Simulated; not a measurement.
# Ir2S2, a composed functional: a self-consistent calculation at fixed positions

Program: an electronic-structure code (development build), plane waves with its own PAW datasets. The cell is a known structure type with other elements put in, at an estimated volume. It was generated, and needn't be a real material.

## Input

Lengths are in Å, energies in eV and positions fractional. Keys for the starting density, mixing and convergence are left out.

```yaml
crystal:
  lattice:
    - [1.819274, 3.151074, 0.0]
    - [-1.819274, 3.151074, 0.0]
    - [0.0, 0.0, 5.32553]
  atoms:
    - { symbol: Ir, position: [0.0, 0.0, 0.0] }
    - { symbol: Ir, position: [0.0, 0.0, 0.5] }
    - { symbol: S, position: [0.3333, 0.3334, 0.25] }
    - { symbol: S, position: [0.6666, 0.6667, 0.75] }
kpoints:
  mp_grid: { grid: [6, 6, 4], shift: [0.0, 0.0, 0.5] }
magnetization:
  spin_polarized: false
scf:
  occupations: { method: fermi_dirac }
  lower_state_search: "off"
hamiltonian:
  pseudopotentials: { kind: paw }
  xc: { exchange: rpbe, correlation: lyp }
basis:
  ecutwfc: 420
```

## Result

- Free energy: -25681.1343 eV per cell, -6420.2836 eV per atom (its zero depends on the PAW datasets)
- Energy extrapolated to zero smearing: -25681.0943 eV per cell
- Valence electrons: 46
- k-points at the start of the run: 26
- Spin: not polarised

Electrons near each atom are the smooth valence density's integral over a sphere (radii in Å: Ir 1.40, S 1.32). The spheres may overlap, only waves up to 11 Å⁻¹ are summed, and the values aren't ionic charges.

| Atom | Electrons |
|---|---|
| Ir 1 | 16.18 |
| Ir 2 | 16.18 |
| S 3 | 5.63 |
| S 4 | 5.63 |

Long-wave Fourier components of the smooth valence density, as its integral over the cell times exp(-iG·r), in electrons:

| h k l | d, Å | Re | Im |
|---|---|---|---|
| 1 0 0 | 3.151 | 18.1 | 0.00 |
| 0 1 0 | 3.151 | 18.1 | 0.00 |
| 1 1 0 | 3.151 | 18.1 | 0.00 |
| 1 0 1 | 2.712 | -3.69 | 0.00 |
| 1 0 -1 | 2.712 | 3.69 | 0.00 |
| 0 1 1 | 2.712 | -3.69 | 0.00 |
| 0 1 -1 | 2.712 | 3.69 | 0.00 |
| 1 1 1 | 2.712 | 3.69 | 0.00 |
| 1 1 -1 | 2.712 | -3.69 | 0.00 |
| 0 0 2 | 2.663 | 13.6 | 0.00 |
| 0 1 2 | 2.034 | 12.7 | 0.00 |
| 0 1 -2 | 2.034 | 12.7 | 0.00 |
| 1 0 2 | 2.034 | 12.7 | 0.00 |
| 1 0 -2 | 2.034 | 12.7 | 0.00 |

This state isn't known to be the ground state.
